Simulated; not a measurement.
# TmRu2Si2, PBE: a self-consistent calculation at fixed positions

Program: an electronic-structure code (development build), plane waves with its own PAW datasets. The cell is a known structure type with other elements put in, at an estimated volume. It was generated, and needn't be a real material.

## Input

Lengths are in Å, energies in eV and positions fractional. Keys for the starting density, mixing and convergence are left out.

```yaml
crystal:
  lattice:
    - [0.0, 4.16601867, 0.0]
    - [4.16601867, 0.0, 0.0]
    - [2.08300933, 2.08300933, -4.74538849]
  atoms:
    - { symbol: Tm, position: [0.0, 0.0, 0.0], spin: 2.0 }
    - { symbol: Ru, position: [0.75, 0.25, 0.5], spin: 2.0 }
    - { symbol: Ru, position: [0.25, 0.75, 0.5], spin: 2.0 }
    - { symbol: Si, position: [0.278, 0.278, 0.444] }
    - { symbol: Si, position: [0.722, 0.722, 0.556] }
kpoints:
  mp_grid: { grid: [5, 5, 4], shift: [0.0, 0.0, 0.5] }
magnetization:
  spin_polarized: true
scf:
  occupations: { method: fermi_dirac }
hamiltonian:
  pseudopotentials: { kind: paw }
  xc: pbe
basis:
  ecutwfc: 420
```

## Result

- Free energy: -25937.2615 eV per cell, -5187.4523 eV per atom (its zero depends on the PAW datasets)
- Energy extrapolated to zero smearing: -25937.1068 eV per cell
- Valence electrons: 63
- k-points at the start of the run: 50 (the crystal's symmetry wasn't imposed)
- Spin: collinear
- Total spin moment of the cell: about 1.2 μB

Electrons near each atom are the smooth valence density's integral over a sphere (radii in Å: Tm 1.40, Ru 1.40, Si 1.40). The spheres may overlap, only waves up to 11 Å⁻¹ are summed, and the values aren't ionic charges. The spin moments are the program's own, from other spheres that don't overlap.

| Atom | Electrons | Spin moment, μB |
|---|---|---|
| Tm 1 | 20.97 | 1.28 |
| Ru 2 | 16.28 | -0.04 |
| Ru 3 | 16.28 | -0.04 |
| Si 4 | 5.39 | -0.01 |
| Si 5 | 5.39 | -0.01 |

Long-wave Fourier components of the smooth valence density, as its integral over the cell times exp(-iG·r), in electrons:

| h k l | d, Å | Re | Im |
|---|---|---|---|
| 0 0 1 | 4.745 | -11.3 | 0.00 |
| 0 1 0 | 3.815 | 17.1 | 0.00 |
| 1 0 0 | 3.815 | 17.1 | 0.00 |
| 0 1 1 | 3.815 | 17.1 | 0.00 |
| 1 0 1 | 3.815 | 17.1 | 0.00 |
| 1 1 1 | 2.946 | -1.54 | 0.00 |
| 1 -1 0 | 2.946 | -1.54 | 0.00 |
| 0 1 -1 | 2.519 | 14.6 | 0.00 |
| 1 0 -1 | 2.519 | 14.6 | 0.00 |
| 0 1 2 | 2.519 | 14.6 | 0.00 |
| 1 0 2 | 2.519 | 14.6 | 0.00 |
| 1 1 0 | 2.503 | 29.1 | 0.00 |
| 1 -1 1 | 2.503 | 29.1 | 0.00 |
| 1 -1 -1 | 2.503 | 29.1 | 0.00 |

This state isn't known to be the ground state. An open f shell has many self-consistent states, and a run often ends in a higher one.
